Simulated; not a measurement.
# Hg2O8Cr2, a composed functional: a self-consistent calculation at fixed positions

Program: an electronic-structure code (development build), plane waves with its own PAW datasets. The cell is a known structure type with other elements put in, at an estimated volume. It was generated, and needn't be a real material.

## Input

Lengths are in Å, energies in eV and positions fractional. Keys for the starting density, mixing and convergence are left out.

```yaml
crystal:
  lattice:
    - [-3.554509, 3.554509, 3.124348]
    - [3.554509, -3.554509, 3.124348]
    - [3.554509, 3.554509, -3.124348]
  atoms:
    - { symbol: Hg, position: [0.875, 0.125, 0.75] }
    - { symbol: Hg, position: [0.125, 0.875, 0.25] }
    - { symbol: O, position: [0.634, 0.197, 0.437] }
    - { symbol: O, position: [0.197, 0.26, 0.563] }
    - { symbol: O, position: [0.26, 0.197, 0.063] }
    - { symbol: O, position: [0.197, 0.634, 0.937] }
    - { symbol: O, position: [0.366, 0.803, 0.563] }
    - { symbol: O, position: [0.803, 0.366, 0.063] }
    - { symbol: O, position: [0.74, 0.803, 0.937] }
    - { symbol: O, position: [0.803, 0.74, 0.437] }
    - { symbol: Cr, position: [0.625, 0.375, 0.25] }
    - { symbol: Cr, position: [0.375, 0.625, 0.75] }
kpoints:
  mp_grid: { grid: [4, 4, 4], shift: [0.0, 0.0, 0.0] }
magnetization:
  spin_polarized: false
scf:
  occupations: { method: gaussian, width: 0.0182 }
  lower_state_search: "off"
hamiltonian:
  pseudopotentials: { kind: paw }
  xc: { exchange: pbe, correlation: lda }
basis:
  ecutwfc: 420
```

## Result

- Free energy: -39217.6707 eV per cell, -3268.1392 eV per atom (its zero depends on the PAW datasets)
- Energy extrapolated to zero smearing: -39217.6707 eV per cell
- Valence electrons: 116
- k-points at the start of the run: 13
- Spin: not polarised

Electrons near each atom are the smooth valence density's integral over a sphere (radii in Å: Hg 1.40, O 0.95, Cr 1.40). The spheres may overlap, only waves up to 11 Å⁻¹ are summed, and the values aren't ionic charges.

| Atom | Electrons |
|---|---|
| Hg 1 | 18.48 |
| Hg 2 | 18.48 |
| O 3 | 5.64 |
| O 4 | 5.64 |
| O 5 | 5.64 |
| O 6 | 5.64 |
| O 7 | 5.64 |
| O 8 | 5.64 |
| O 9 | 5.64 |
| O 10 | 5.64 |
| Cr 11 | 15.52 |
| Cr 12 | 15.52 |

Long-wave Fourier components of the smooth valence density, as its integral over the cell times exp(-iG·r), in electrons:

| h k l | d, Å | Re | Im |
|---|---|---|---|
| 0 1 0 | 4.693 | 5.87 | 0.00 |
| 0 1 -1 | 4.693 | -5.87 | 0.00 |
| 1 0 0 | 4.693 | 5.87 | 0.00 |
| 1 0 -1 | 4.693 | 5.87 | 0.00 |
| 1 -1 1 | 3.554 | -53.9 | 0.00 |
| 1 -1 -1 | 3.554 | 53.9 | 0.00 |
| 0 1 1 | 2.834 | -5.82 | 0.00 |
| 0 1 -2 | 2.834 | 5.82 | 0.00 |
| 1 0 1 | 2.834 | 5.82 | 0.00 |
| 1 0 -2 | 2.834 | 5.82 | 0.00 |
| 1 -2 0 | 2.834 | 5.82 | 0.00 |
| 1 -2 1 | 2.834 | 5.82 | 0.00 |
| 2 -1 0 | 2.834 | 5.82 | 0.00 |
| 2 -1 -1 | 2.834 | -5.82 | 0.00 |

This state isn't known to be the ground state.
